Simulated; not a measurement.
# S4GeHg2Cu2Al2Se4, a composed functional: a self-consistent calculation at fixed positions

Program: an electronic-structure code (development build), plane waves with its own PAW datasets. The cell is a stack of two films. It was generated, and needn't be a real material.

## Input

Lengths are in Å, energies in eV and positions fractional. Keys for the starting density, mixing and convergence are left out.

```yaml
crystal:
  lattice:
    - [5.782963, 0.013999, -0.000486]
    - [2.906517, 6.167802, 0.065452]
    - [-0.000864, 0.108741, 10.273292]
  atoms:
    - { symbol: S, position: [0.362135, 0.793584, 0.142897] }
    - { symbol: S, position: [0.074291, 0.39905, 0.212504] }
    - { symbol: S, position: [0.776649, 0.01368, 0.371643] }
    - { symbol: S, position: [0.629142, 0.218463, 0.038517] }
    - { symbol: Ge, position: [0.397203, 0.152207, 0.213393] }
    - { symbol: Hg, position: [0.861059, 0.299937, 0.448802] }
    - { symbol: Cu, position: [0.065051, 0.740263, 0.343635] }
    - { symbol: Cu, position: [0.757382, 0.505254, 0.070107] }
    - { symbol: Al, position: [0.296616, 0.541852, 0.720346] }
    - { symbol: Hg, position: [0.922576, 0.235497, 0.867366] }
    - { symbol: Se, position: [0.01428, 0.540442, 0.900961] }
    - { symbol: Se, position: [0.009647, 0.618268, 0.546461] }
    - { symbol: Se, position: [0.585645, 0.329101, 0.637999] }
    - { symbol: Se, position: [0.462177, 0.802015, 0.793948] }
    - { symbol: Al, position: [0.563568, 0.939817, 0.59978] }
kpoints:
  mp_grid: { grid: [4, 3, 2], shift: [0.0, 0.5, 0.5] }
magnetization:
  spin_polarized: false
scf:
  occupations: { method: fermi_dirac }
  lower_state_search: "off"
hamiltonian:
  pseudopotentials: { kind: paw }
  xc:
    exchange: { pbe: { weight: 1.0, kappa: 0.486, mu: 0.1574 } }
    correlation: pbe
basis:
  ecutwfc: 420
```

## Result

- Free energy: -71179.4857 eV per cell, -4745.2990 eV per atom (its zero depends on the PAW datasets)
- Energy extrapolated to zero smearing: -71179.4101 eV per cell
- Valence electrons: 186
- k-points at the start of the run: 12
- Spin: not polarised

Electrons near each atom are the smooth valence density's integral over a sphere (radii in Å: S 1.32, Ge 1.40, Hg 1.40, Cu 1.40, Al 1.40, Se 1.40). The spheres may overlap, only waves up to 11 Å⁻¹ are summed, and the values aren't ionic charges.

| Atom | Electrons |
|---|---|
| S 1 | 5.04 |
| S 2 | 5.70 |
| S 3 | 5.69 |
| S 4 | 5.26 |
| Ge 5 | 13.28 |
| Hg 6 | 18.63 |
| Cu 7 | 18.87 |
| Cu 8 | 18.71 |
| Al 9 | 3.08 |
| Hg 10 | 18.62 |
| Se 11 | 15.13 |
| Se 12 | 15.16 |
| Se 13 | 15.45 |
| Se 14 | 14.95 |
| Al 15 | 1.83 |

Long-wave Fourier components of the smooth valence density, as its integral over the cell times exp(-iG·r), in electrons:

| h k l | d, Å | Re | Im |
|---|---|---|---|
| 0 0 1 | 10.271 | 0.24 | 0.53 |
| 0 1 0 | 6.160 | -39.0 | -14.1 |
| 0 1 1 | 5.333 | -3.32 | -13.6 |
| 1 1 0 | 5.245 | 0.31 | -12.6 |
| 0 1 -1 | 5.234 | -9.17 | 4.38 |
| 1 0 0 | 5.225 | 31.6 | 26.9 |
| 0 0 2 | 5.136 | 5.07 | 16.7 |
| 1 1 1 | 4.688 | 1.40 | -26.3 |
| 1 0 -1 | 4.675 | -3.67 | 11.6 |
| 1 1 -1 | 4.654 | -31.5 | -43.6 |
| 1 0 1 | 4.640 | -19.1 | -6.49 |
| 0 1 2 | 3.986 | -38.1 | 1.91 |
| 0 1 -2 | 3.904 | -20.2 | -22.3 |
| 1 1 2 | 3.686 | 7.33 | -0.36 |

This state isn't known to be the ground state.
